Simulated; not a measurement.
# CrO3K, r2SCAN +U: a self-consistent calculation at fixed positions

Program: an electronic-structure code (development build), plane waves with its own PAW datasets. The cell is a known structure type with other elements put in, at an estimated volume. It was generated, and needn't be a real material.

## Input

Lengths are in Å, energies in eV and positions fractional. Keys for the starting density, mixing and convergence are left out.

```yaml
crystal:
  lattice:
    - [3.82974494, 0.0, 0.0]
    - [0.0, 3.82974494, 0.0]
    - [0.0, 0.0, 3.82974494]
  atoms:
    - { symbol: Cr, position: [0.0, 0.0, 0.0], spin: 1.0 }
    - { symbol: O, position: [0.5, 0.0, 0.0] }
    - { symbol: O, position: [0.0, 0.5, 0.0] }
    - { symbol: O, position: [0.0, 0.0, 0.5] }
    - { symbol: K, position: [0.5, 0.5, 0.5] }
kpoints:
  mp_grid: { grid: [5, 5, 5], shift: [0.5, 0.5, 0.5] }
magnetization:
  spin_polarized: true
scf:
  occupations: { method: fermi_dirac, width: 0.0279 }
hamiltonian:
  pseudopotentials: { kind: paw }
  xc: r2scan
  hubbard:
    projectors: all-electron-ortho-atomic
    sites: [{ species: Cr, l: d, u_eff: 1.81 }]
basis:
  ecutwfc: 500
```

## Result

- Free energy: -6630.1659 eV per cell, -1326.0332 eV per atom (its zero depends on the PAW datasets)
- Energy extrapolated to zero smearing: -6630.1611 eV per cell
- Valence electrons: 41
- k-points at the start of the run: 63 (the crystal's symmetry wasn't imposed)
- Spin: collinear
- Total spin moment of the cell: about 1.0 μB

Electrons near each atom are the smooth valence density's integral over a sphere (radii in Å: Cr 1.40, O 0.95, K 1.40). The spheres may overlap, only waves up to 11 Å⁻¹ are summed, and the values aren't ionic charges. The spin moments are the program's own, from other spheres that don't overlap.

| Atom | Electrons | Spin moment, μB |
|---|---|---|
| Cr 1 | 14.46 | 1.64 |
| O 2 | 5.66 | -0.29 |
| O 3 | 5.66 | -0.28 |
| O 4 | 5.66 | -0.29 |
| K 5 | 7.97 | -0.01 |

Eigenvalues of the Hubbard occupation matrices (spin up; spin down):

- Cr 1 3d: 0.40 0.42 0.72 0.72 0.85; 0.17 0.17 0.17 0.31 0.32

Long-wave Fourier components of the smooth valence density, as its integral over the cell times exp(-iG·r), in electrons:

| h k l | d, Å | Re | Im |
|---|---|---|---|
| 0 0 1 | 3.830 | 9.32 | 0.00 |
| 0 1 0 | 3.830 | 9.37 | 0.00 |
| 1 0 0 | 3.830 | 9.32 | 0.00 |
| 0 1 1 | 2.708 | 8.89 | 0.00 |
| 0 1 -1 | 2.708 | 8.89 | 0.00 |
| 1 0 1 | 2.708 | 8.92 | 0.00 |
| 1 0 -1 | 2.708 | 8.91 | 0.00 |
| 1 1 0 | 2.708 | 8.89 | 0.00 |
| 1 -1 0 | 2.708 | 8.89 | 0.00 |
| 1 1 1 | 2.211 | -6.56 | 0.00 |
| 1 1 -1 | 2.211 | -6.56 | 0.00 |
| 1 -1 1 | 2.211 | -6.56 | 0.00 |
| 1 -1 -1 | 2.211 | -6.56 | 0.00 |
| 0 0 2 | 1.915 | 17.3 | 0.00 |

This state isn't known to be the ground state.
